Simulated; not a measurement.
# Na2O4Rh2, LDA: a self-consistent calculation at fixed positions

Program: an electronic-structure code (development build), plane waves with its own PAW datasets. The cell is disordered. It was generated, and needn't be a real material.

## Input

Lengths are in Å, energies in eV and positions fractional. Keys for the starting density, mixing and convergence are left out.

```yaml
crystal:
  lattice:
    - [4.569603, -0.10191, -0.304667]
    - [-0.574885, 4.149419, -0.02593]
    - [0.681208, -0.317899, 5.126647]
  atoms:
    - { symbol: Na, position: [0.284658, 0.583538, 0.507368], spin: 0.0 }
    - { symbol: Na, position: [0.630412, 0.995424, 0.139245], spin: 0.0 }
    - { symbol: O, position: [0.757022, 0.490264, 0.541638], spin: 0.0 }
    - { symbol: O, position: [0.333172, 0.146982, 0.810254], spin: 0.0 }
    - { symbol: O, position: [0.465366, 0.458468, 0.084467], spin: 0.0 }
    - { symbol: O, position: [0.700051, 0.377074, 0.841139], spin: 0.0 }
    - { symbol: Rh, position: [0.079225, 0.642812, 0.017343], spin: 1.0 }
    - { symbol: Rh, position: [0.876529, 0.001425, 0.609639], spin: 1.0 }
kpoints:
  mp_grid: { grid: [4, 5, 4], shift: [0.0, 0.0, 0.0] }
magnetization:
  spin_polarized: true
scf:
  occupations: { method: tetrahedron }
hamiltonian:
  pseudopotentials: { kind: paw }
  xc: lda
basis:
  ecutwfc: 420
```

## Result

- Free energy: -17697.4671 eV per cell, -2212.1834 eV per atom (its zero depends on the PAW datasets)
- Valence electrons: 76
- k-points at the start of the run: 42
- Spin: collinear, with every site's spin moment under 0.01 μB

Electrons near each atom are the smooth valence density's integral over a sphere (radii in Å: Na 1.40, O 0.95, Rh 1.40). The spheres may overlap, only waves up to 11 Å⁻¹ are summed, and the values aren't ionic charges.

| Atom | Electrons |
|---|---|
| Na 1 | 8.59 |
| Na 2 | 8.65 |
| O 3 | 5.49 |
| O 4 | 5.38 |
| O 5 | 5.52 |
| O 6 | 5.54 |
| Rh 7 | 16.05 |
| Rh 8 | 16.09 |

Long-wave Fourier components of the smooth valence density, as the integral over the cell of the density times exp(-iG·r), in electrons:

| h k l | d, Å | Re | Im |
|---|---|---|---|
| 0 0 1 | 5.155 | 4.66 | 9.94 |
| 1 0 0 | 4.516 | 5.85 | 5.49 |
| 0 1 0 | 4.124 | -4.48 | 4.97 |
| 1 0 1 | 3.492 | -6.69 | 0.41 |
| 0 1 -1 | 3.346 | -12.2 | -1.67 |
| 1 0 -1 | 3.309 | -0.49 | -12.8 |
| 1 -1 0 | 3.309 | -5.09 | 2.38 |
| 0 1 1 | 3.108 | 1.10 | 5.00 |
| 1 -1 1 | 2.921 | -6.36 | -5.66 |
| 1 1 0 | 2.836 | 8.61 | 21.9 |
| 1 -1 -1 | 2.666 | -17.2 | -17.6 |
| 0 0 2 | 2.578 | 16.7 | -17.0 |
| 1 1 -1 | 2.504 | -14.1 | 0.97 |
| 1 1 1 | 2.466 | -6.36 | 11.3 |

This state isn't known to be the ground state.
